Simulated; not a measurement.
# LuF6Rb2K, r2SCAN: a self-consistent calculation at fixed positions

Program: an electronic-structure code (development build), plane waves with its own PAW datasets. The cell is a known structure type with other elements put in, then strained and with its atoms displaced. It was generated, and needn't be a real material.

## Input

Lengths are in Å, energies in eV and positions fractional. Keys for the starting density, mixing and convergence are left out.

```yaml
crystal:
  lattice:
    - [-0.00834, 6.276121, 0.08064]
    - [6.268222, -0.00834, -0.008918]
    - [3.136256, 3.076787, -4.375282]
  atoms:
    - { symbol: Lu, position: [0.983528, 0.980491, 0.01335] }
    - { symbol: F, position: [0.225097, 0.228755, 0.560789] }
    - { symbol: F, position: [0.769157, 0.784118, 0.445194] }
    - { symbol: F, position: [0.242867, 0.194943, 0.004405] }
    - { symbol: F, position: [0.204885, 0.760348, 0.989026] }
    - { symbol: F, position: [0.765761, 0.807945, 0.984734] }
    - { symbol: F, position: [0.821364, 0.252086, 0.989661] }
    - { symbol: Rb, position: [0.256152, 0.749476, 0.483855] }
    - { symbol: Rb, position: [0.749502, 0.262827, 0.493166] }
    - { symbol: K, position: [0.507412, 0.500851, 0.001012] }
kpoints:
  mp_grid: { grid: [4, 4, 4], shift: [0.0, 0.5, 0.5] }
magnetization:
  spin_polarized: false
scf:
  occupations: { method: gaussian, width: 0.142 }
  lower_state_search: "off"
hamiltonian:
  pseudopotentials: { kind: paw }
  xc: r2scan
basis:
  ecutwfc: 500
```

## Result

- Free energy: -27716.9477 eV per cell, -2771.6948 eV per atom (its zero depends on the PAW datasets)
- Energy extrapolated to zero smearing: -27716.9477 eV per cell
- Valence electrons: 94
- k-points at the start of the run: 32
- Spin: not polarised

Electrons near each atom are the smooth valence density's integral over a sphere (radii in Å: Lu 1.40, F 0.96, Rb 1.40, K 1.40). The spheres may overlap, only waves up to 11 Å⁻¹ are summed, and the values aren't ionic charges.

| Atom | Electrons |
|---|---|
| Lu 1 | 24.27 |
| F 2 | 6.79 |
| F 3 | 6.83 |
| F 4 | 6.78 |
| F 5 | 6.80 |
| F 6 | 6.85 |
| F 7 | 6.81 |
| Rb 8 | 7.45 |
| Rb 9 | 7.45 |
| K 10 | 7.96 |

Long-wave Fourier components of the smooth valence density, as the integral over the cell of the density times exp(-iG·r), in electrons:

| h k l | d, Å | Re | Im |
|---|---|---|---|
| 1 0 0 | 5.176 | 21.4 | 2.06 |
| 0 1 1 | 5.116 | 21.8 | 0.86 |
| 0 1 0 | 5.103 | 20.7 | 2.42 |
| 1 0 1 | 5.052 | 21.9 | 0.68 |
| 1 -1 0 | 4.440 | 28.4 | 0.12 |
| 1 1 1 | 4.429 | 27.8 | 1.13 |
| 0 0 1 | 4.410 | 28.7 | -1.08 |
| 1 -1 -1 | 3.161 | 21.7 | 0.25 |
| 1 1 0 | 3.151 | 20.9 | 2.51 |
| 2 0 1 | 3.137 | 23.2 | 3.23 |
| 0 2 1 | 3.134 | 22.4 | 1.55 |
| 1 1 2 | 3.100 | 20.9 | 1.86 |
| 1 -1 1 | 3.098 | 21.2 | -1.76 |
| 2 -1 0 | 2.695 | 3.94 | 2.86 |

This state isn't known to be the ground state.
